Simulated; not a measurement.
# Re4B4, revPBE: a self-consistent calculation at fixed positions

Program: an electronic-structure code (development build), plane waves with its own PAW datasets. The cell is a known structure type with other elements put in, at an estimated volume. It was generated, and needn't be a real material.

## Input

Lengths are in Å, energies in eV and positions fractional. Keys for the starting density, mixing and convergence are left out.

```yaml
crystal:
  lattice:
    - [4.20996712, 0.0, 0.0]
    - [0.0, 4.20996712, 0.0]
    - [0.0, 0.0, 4.20996712]
  atoms:
    - { symbol: Re, position: [0.14, 0.14, 0.14] }
    - { symbol: Re, position: [0.36, 0.86, 0.64] }
    - { symbol: Re, position: [0.64, 0.36, 0.86] }
    - { symbol: Re, position: [0.86, 0.64, 0.36] }
    - { symbol: B, position: [0.84, 0.84, 0.84] }
    - { symbol: B, position: [0.66, 0.16, 0.34] }
    - { symbol: B, position: [0.34, 0.66, 0.16] }
    - { symbol: B, position: [0.16, 0.34, 0.66] }
kpoints:
  mp_grid: { grid: [4, 4, 4], shift: [0.0, 0.0, 0.0] }
magnetization:
  spin_polarized: false
scf:
  occupations: { method: fermi_dirac }
  lower_state_search: "off"
hamiltonian:
  pseudopotentials: { kind: paw }
  xc: revpbe
basis:
  ecutwfc: 420
```

## Result

- Free energy: -44132.9941 eV per cell, -5516.6243 eV per atom (its zero depends on the PAW datasets)
- Energy extrapolated to zero smearing: -44132.9171 eV per cell
- Valence electrons: 72
- k-points at the start of the run: 11
- Spin: not polarised

Electrons near each atom are the smooth valence density's integral over a sphere (radii in Å: Re 1.40, B 1.15). The spheres may overlap, only waves up to 11 Å⁻¹ are summed, and the values aren't ionic charges.

| Atom | Electrons |
|---|---|
| Re 1 | 14.70 |
| Re 2 | 14.70 |
| Re 3 | 14.70 |
| Re 4 | 14.70 |
| B 5 | 3.40 |
| B 6 | 3.40 |
| B 7 | 3.40 |
| B 8 | 3.40 |

Long-wave Fourier components of the smooth valence density, as its integral over the cell times exp(-iG·r), in electrons:

| h k l | d, Å | Re | Im |
|---|---|---|---|
| 0 1 1 | 2.977 | 0.00 | -13.6 |
| 0 1 -1 | 2.977 | 0.00 | -13.6 |
| 1 0 1 | 2.977 | 0.00 | -13.6 |
| 1 0 -1 | 2.977 | 0.00 | 13.6 |
| 1 1 0 | 2.977 | 0.00 | -13.6 |
| 1 -1 0 | 2.977 | 0.00 | -13.6 |
| 1 1 1 | 2.431 | 7.16 | 9.29 |
| 1 1 -1 | 2.431 | 7.16 | -9.29 |
| 1 -1 1 | 2.431 | 7.16 | -9.29 |
| 1 -1 -1 | 2.431 | 7.16 | 9.29 |
| 0 0 2 | 2.105 | -4.72 | 0.00 |
| 0 2 0 | 2.105 | -4.72 | 0.00 |
| 2 0 0 | 2.105 | -4.72 | 0.00 |
| 0 1 2 | 1.883 | 0.00 | -9.25 |

This state isn't known to be the ground state.
